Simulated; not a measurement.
# Fe4H4O8, r2SCAN: a self-consistent calculation at fixed positions

Program: an electronic-structure code (development build), plane waves with its own PAW datasets. The cell is strained, with displaced atoms. It was generated, and needn't be a real material.

## Input

Lengths are in Å, energies in eV and positions fractional. Keys for the starting density, mixing and convergence are left out.

```yaml
crystal:
  lattice:
    - [10.085927, 0.039665, 0.01201]
    - [0.012055, 3.053194, -0.0032]
    - [0.005549, -0.004865, 4.676432]
  atoms:
    - { symbol: Fe, position: [0.145257, 0.238673, 0.946541] }
    - { symbol: Fe, position: [0.352316, 0.746355, 0.459194] }
    - { symbol: Fe, position: [0.648396, 0.229892, 0.546394] }
    - { symbol: Fe, position: [0.851139, 0.756776, 0.05683] }
    - { symbol: H, position: [0.902784, 0.258027, 0.609675] }
    - { symbol: H, position: [0.598886, 0.754902, 0.094916] }
    - { symbol: H, position: [0.403396, 0.262981, 0.900462] }
    - { symbol: H, position: [0.104924, 0.748845, 0.401411] }
    - { symbol: O, position: [0.802834, 0.266926, 0.275249] }
    - { symbol: O, position: [0.701345, 0.747365, 0.790534] }
    - { symbol: O, position: [0.304684, 0.261344, 0.221364] }
    - { symbol: O, position: [0.199028, 0.744874, 0.713221] }
    - { symbol: O, position: [0.945741, 0.235123, 0.801759] }
    - { symbol: O, position: [0.544734, 0.746646, 0.305586] }
    - { symbol: O, position: [0.446726, 0.258407, 0.697059] }
    - { symbol: O, position: [0.047382, 0.74544, 0.200123] }
kpoints:
  mp_grid: { grid: [2, 6, 4], shift: [0.0, 0.0, 0.5] }
magnetization:
  spin_polarized: false
scf:
  occupations: { method: fermi_dirac }
  lower_state_search: "off"
hamiltonian:
  pseudopotentials: { kind: paw }
  xc: r2scan
basis:
  ecutwfc: 500
```

## Result

- Free energy: -22550.3068 eV per cell, -1409.3942 eV per atom (its zero depends on the PAW datasets)
- Energy extrapolated to zero smearing: -22550.1013 eV per cell
- Valence electrons: 116
- k-points at the start of the run: 24
- Spin: not polarised

Electrons near each atom are the smooth valence density's integral over a sphere (radii in Å: Fe 1.40, H 0.66, O 0.95). The spheres may overlap, only waves up to 11 Å⁻¹ are summed, and the values aren't ionic charges.

| Atom | Electrons |
|---|---|
| Fe 1 | 15.78 |
| Fe 2 | 16.03 |
| Fe 3 | 15.75 |
| Fe 4 | 16.09 |
| H 5 | 0.97 |
| H 6 | 0.72 |
| H 7 | 0.87 |
| H 8 | 0.76 |
| O 9 | 5.66 |
| O 10 | 5.64 |
| O 11 | 5.63 |
| O 12 | 5.65 |
| O 13 | 5.81 |
| O 14 | 5.71 |
| O 15 | 5.78 |
| O 16 | 5.72 |

Long-wave Fourier components of the smooth valence density, as the integral over the cell of the density times exp(-iG·r), in electrons:

| h k l | d, Å | Re | Im |
|---|---|---|---|
| 1 0 0 | 10.086 | 0.10 | 0.21 |
| 2 0 0 | 5.043 | -14.2 | 1.11 |
| 0 0 1 | 4.676 | -0.54 | 0.10 |
| 1 0 1 | 4.246 | 34.5 | 0.88 |
| 1 0 -1 | 4.239 | 32.0 | 1.27 |
| 2 0 1 | 3.433 | 13.6 | -0.77 |
| 2 0 -1 | 3.425 | -13.4 | 0.25 |
| 3 0 0 | 3.362 | -0.16 | -1.31 |
| 0 1 0 | 3.053 | 1.36 | 0.12 |
| 1 1 0 | 2.929 | 0.71 | 1.08 |
| 1 -1 0 | 2.916 | 0.46 | 1.43 |
| 3 0 1 | 2.733 | -31.4 | -0.20 |
| 3 0 -1 | 2.727 | -32.1 | -1.28 |
| 2 1 0 | 2.621 | -19.0 | -2.21 |

This state isn't known to be the ground state. Spin polarisation was switched off, and a magnetic state may lie much lower.
